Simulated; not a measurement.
# CdIn2, PBE: a self-consistent calculation at fixed positions

Program: an electronic-structure code (development build), plane waves with its own PAW datasets. The cell is a known structure type with other elements put in, at an estimated volume. It was generated, and needn't be a real material.

## Input

Lengths are in Å, energies in eV and positions fractional. Keys for the starting density, mixing and convergence are left out.

```yaml
crystal:
  lattice:
    - [1.864978, 3.230236, 0.0]
    - [-1.864978, 3.230236, 0.0]
    - [0.0, 0.0, 6.028222]
  atoms:
    - { symbol: Cd, position: [0.0, 0.0, 0.0] }
    - { symbol: In, position: [0.3333, 0.3334, 0.2492] }
    - { symbol: In, position: [0.6667, 0.6666, 0.7508] }
kpoints:
  mp_grid: { grid: [6, 6, 3], shift: [0.0, 0.0, 0.0] }
magnetization:
  spin_polarized: false
scf:
  occupations: { method: fermi_dirac }
  lower_state_search: "off"
hamiltonian:
  pseudopotentials: { kind: paw }
  xc: pbe
basis:
  ecutwfc: 420
```

## Result

- Free energy: -19448.0873 eV per cell, -6482.6958 eV per atom (its zero depends on the PAW datasets)
- Energy extrapolated to zero smearing: -19448.0589 eV per cell
- Valence electrons: 46
- k-points at the start of the run: 34
- Spin: not polarised

Electrons near each atom are the smooth valence density's integral over a sphere (radii in Å: Cd 1.40, In 1.40). The spheres may overlap, only waves up to 11 Å⁻¹ are summed, and the values aren't ionic charges.

| Atom | Electrons |
|---|---|
| Cd 1 | 19.22 |
| In 2 | 11.55 |
| In 3 | 11.55 |

Long-wave Fourier components of the smooth valence density, as its integral over the cell times exp(-iG·r), in electrons:

| h k l | d, Å | Re | Im |
|---|---|---|---|
| 0 0 1 | 6.028 | 18.0 | 0.00 |
| 0 1 0 | 3.230 | 6.08 | 0.00 |
| 1 0 0 | 3.230 | 6.09 | 0.00 |
| 1 1 0 | 3.230 | 6.09 | 0.00 |
| 0 0 2 | 3.014 | -1.61 | 0.00 |
| 0 1 1 | 2.847 | 0.46 | 0.00 |
| 0 1 -1 | 2.847 | 25.3 | 0.00 |
| 1 0 1 | 2.847 | 0.45 | 0.00 |
| 1 0 -1 | 2.847 | 25.3 | 0.00 |
| 1 1 1 | 2.847 | 25.3 | 0.00 |
| 1 1 -1 | 2.847 | 0.45 | 0.00 |
| 0 1 2 | 2.204 | 15.5 | 0.00 |
| 0 1 -2 | 2.204 | 15.8 | 0.00 |
| 1 0 2 | 2.204 | 15.5 | 0.00 |

This state isn't known to be the ground state.
